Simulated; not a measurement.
# Te7I8Bi8, a composed functional: a self-consistent calculation at fixed positions

Program: an electronic-structure code (development build), plane waves with its own PAW datasets. The cell is a crystal's, with a point defect. It was generated, and needn't be a real material.

## Input

Lengths are in Å, energies in eV and positions fractional. Keys for the starting density, mixing and convergence are left out.

```yaml
crystal:
  lattice:
    - [8.568798, -0.031062, -0.123085]
    - [-4.3113, 7.479662, -0.047981]
    - [-0.193578, -0.198896, 13.528314]
  atoms:
    - { symbol: Te, position: [0.32017, 0.121109, 0.213517] }
    - { symbol: Te, position: [0.330168, 0.666482, 0.213611] }
    - { symbol: Te, position: [0.808228, 0.1812, 0.699518] }
    - { symbol: Te, position: [0.828453, 0.637956, 0.193835] }
    - { symbol: Te, position: [0.779219, 0.602426, 0.699135] }
    - { symbol: Te, position: [0.317193, 0.167734, 0.693272] }
    - { symbol: Te, position: [0.282361, 0.658037, 0.728202] }
    - { symbol: I, position: [0.668704, 0.315473, 0.36746] }
    - { symbol: I, position: [0.678056, 0.836105, 0.333952] }
    - { symbol: I, position: [0.161757, 0.32606, 0.371337] }
    - { symbol: I, position: [0.161808, 0.318275, 0.865813] }
    - { symbol: I, position: [0.135828, 0.82195, 0.344203] }
    - { symbol: I, position: [0.160158, 0.808812, 0.870155] }
    - { symbol: I, position: [0.661559, 0.351167, 0.861538] }
    - { symbol: I, position: [0.685165, 0.84494, 0.847988] }
    - { symbol: Bi, position: [0.988637, 0.01937, 0.002855] }
    - { symbol: Bi, position: [0.995585, 0.446014, 0.969463] }
    - { symbol: Bi, position: [0.448801, 0.951789, 0.984517] }
    - { symbol: Bi, position: [0.496606, 0.984468, 0.516949] }
    - { symbol: Bi, position: [0.48988, 0.47794, 0.004708] }
    - { symbol: Bi, position: [0.505712, 0.533339, 0.511813] }
    - { symbol: Bi, position: [0.956349, 0.012946, 0.500698] }
    - { symbol: Bi, position: [0.001544, 0.501635, 0.496945] }
kpoints:
  mp_grid: { grid: [3, 3, 2], shift: [0.5, 0.5, 0.0] }
magnetization:
  spin_polarized: false
scf:
  occupations: { method: fermi_dirac }
  lower_state_search: "off"
hamiltonian:
  pseudopotentials: { kind: paw }
  xc: { exchange: r2scan, correlation: pbesol }
basis:
  ecutwfc: 500
```

## Result

- Free energy: -208726.1242 eV per cell, -9075.0489 eV per atom (its zero depends on the PAW datasets)
- Energy extrapolated to zero smearing: -208725.8999 eV per cell
- Valence electrons: 368
- k-points at the start of the run: 10
- Spin: not polarised

Electrons near each atom are the smooth valence density's integral over a sphere (radii in Å: Te 1.40, I 1.40, Bi 1.40). The spheres may overlap, only waves up to 11 Å⁻¹ are summed, and the values aren't ionic charges.

| Atom | Electrons |
|---|---|
| Te 1 | 13.99 |
| Te 2 | 13.98 |
| Te 3 | 13.98 |
| Te 4 | 13.98 |
| Te 5 | 14.01 |
| Te 6 | 13.98 |
| Te 7 | 14.05 |
| I 8 | 15.05 |
| I 9 | 15.05 |
| I 10 | 15.07 |
| I 11 | 15.19 |
| I 12 | 15.05 |
| I 13 | 15.19 |
| I 14 | 15.10 |
| I 15 | 15.03 |
| Bi 16 | 12.67 |
| Bi 17 | 12.81 |
| Bi 18 | 12.75 |
| Bi 19 | 12.54 |
| Bi 20 | 12.65 |
| Bi 21 | 12.57 |
| Bi 22 | 12.62 |
| Bi 23 | 12.63 |

Long-wave Fourier components of the smooth valence density, as its integral over the cell times exp(-iG·r), in electrons:

| h k l | d, Å | Re | Im |
|---|---|---|---|
| 0 0 1 | 13.520 | -2.66 | 18.7 |
| 0 1 0 | 7.462 | -11.9 | 7.81 |
| 1 -1 0 | 7.454 | -0.65 | -6.93 |
| 1 0 0 | 7.404 | -1.15 | -8.95 |
| 0 0 2 | 6.760 | -7.92 | 65.4 |
| 0 1 -1 | 6.616 | -20.0 | 10.1 |
| 1 0 -1 | 6.605 | 11.6 | -14.2 |
| 1 -1 -1 | 6.557 | 14.4 | 5.87 |
| 1 -1 1 | 6.500 | -8.98 | -15.7 |
| 0 1 1 | 6.453 | 15.9 | 1.84 |
| 1 0 1 | 6.388 | -12.1 | -9.76 |
| 1 0 -2 | 5.093 | 8.82 | -7.74 |
| 0 1 -2 | 5.085 | 0.05 | -19.2 |
| 1 -1 -2 | 5.034 | 14.7 | 27.6 |

This state isn't known to be the ground state.
